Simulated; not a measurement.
# Pt3Se4Cs2, PBEsol: a self-consistent calculation at fixed positions

Program: an electronic-structure code (development build), plane waves with its own PAW datasets. The cell is a slab in vacuum. It was generated, and needn't be a real material.

## Input

Lengths are in Å, energies in eV and positions fractional. Keys for the starting density, mixing and convergence are left out.

```yaml
crystal:
  lattice:
    - [6.84805, 0.0, 0.0]
    - [-1.811384, -7.663556, 0.0]
    - [0.0, 0.0, 21.11525169]
  atoms:
    - { symbol: Pt, position: [0.633381, 0.204814, 0.59059334] }
    - { symbol: Se, position: [0.454354, 0.403256, 0.52359561] }
    - { symbol: Se, position: [0.2886, 0.775541, 0.40255263] }
    - { symbol: Se, position: [0.340685, 0.001175, 0.56938185] }
    - { symbol: Se, position: [0.927497, 0.432594, 0.59744738] }
    - { symbol: Pt, position: [0.149837, 0.210746, 0.5970649] }
    - { symbol: Pt, position: [0.361745, 0.072016, 0.45486312] }
    - { symbol: Cs, position: [0.801855, 0.824798, 0.49414381] }
    - { symbol: Cs, position: [0.943327, 0.334913, 0.43182679] }
kpoints:
  mp_grid: { grid: [3, 3, 1], shift: [0.0, 0.5, 0.0] }
magnetization:
  spin_polarized: false
scf:
  occupations: { method: fermi_dirac }
  lower_state_search: "off"
hamiltonian:
  pseudopotentials: { kind: paw }
  xc: pbesol
efield:
  axis: 3
  dipole_correction: true
  amplitude: -0.145
basis:
  ecutwfc: 420
```

## Result

- Free energy: -70019.4353 eV per cell, -7779.9373 eV per atom (its zero depends on the PAW datasets)
- Energy extrapolated to zero smearing: -70019.3047 eV per cell
- Valence electrons: 136
- k-points at the start of the run: 5
- Spin: not polarised

Electrons near each atom are the smooth valence density's integral over a sphere (radii in Å: Pt 1.40, Se 1.40, Cs 1.40). The spheres may overlap, only waves up to 11 Å⁻¹ are summed, and the values aren't ionic charges.

| Atom | Electrons |
|---|---|
| Pt 1 | 16.99 |
| Se 2 | 14.75 |
| Se 3 | 14.81 |
| Se 4 | 15.26 |
| Se 5 | 15.00 |
| Pt 6 | 16.79 |
| Pt 7 | 16.77 |
| Cs 8 | 6.66 |
| Cs 9 | 6.67 |

Long-wave Fourier components of the smooth valence density, as its integral over the cell times exp(-iG·r), in electrons:

| h k l | d, Å | Re | Im |
|---|---|---|---|
| 0 0 1 | 21.115 | -119 | 20.0 |
| 0 0 2 | 10.558 | 76.1 | -32.2 |
| 0 1 0 | 7.664 | 14.7 | -38.8 |
| 0 1 1 | 7.204 | 13.1 | 30.9 |
| 0 1 -1 | 7.204 | -40.2 | 36.5 |
| 0 0 3 | 7.038 | -22.9 | 32.5 |
| 1 0 0 | 6.664 | -15.4 | -28.9 |
| 1 0 1 | 6.355 | 8.97 | 29.4 |
| 1 0 -1 | 6.355 | 23.7 | 21.3 |
| 0 1 2 | 6.202 | -32.0 | -15.7 |
| 0 1 -2 | 6.202 | 52.6 | -25.3 |
| 1 -1 0 | 5.723 | -24.7 | -26.8 |
| 1 0 2 | 5.636 | -6.73 | -21.5 |
| 1 0 -2 | 5.636 | -30.0 | -10.7 |

This state isn't known to be the ground state.
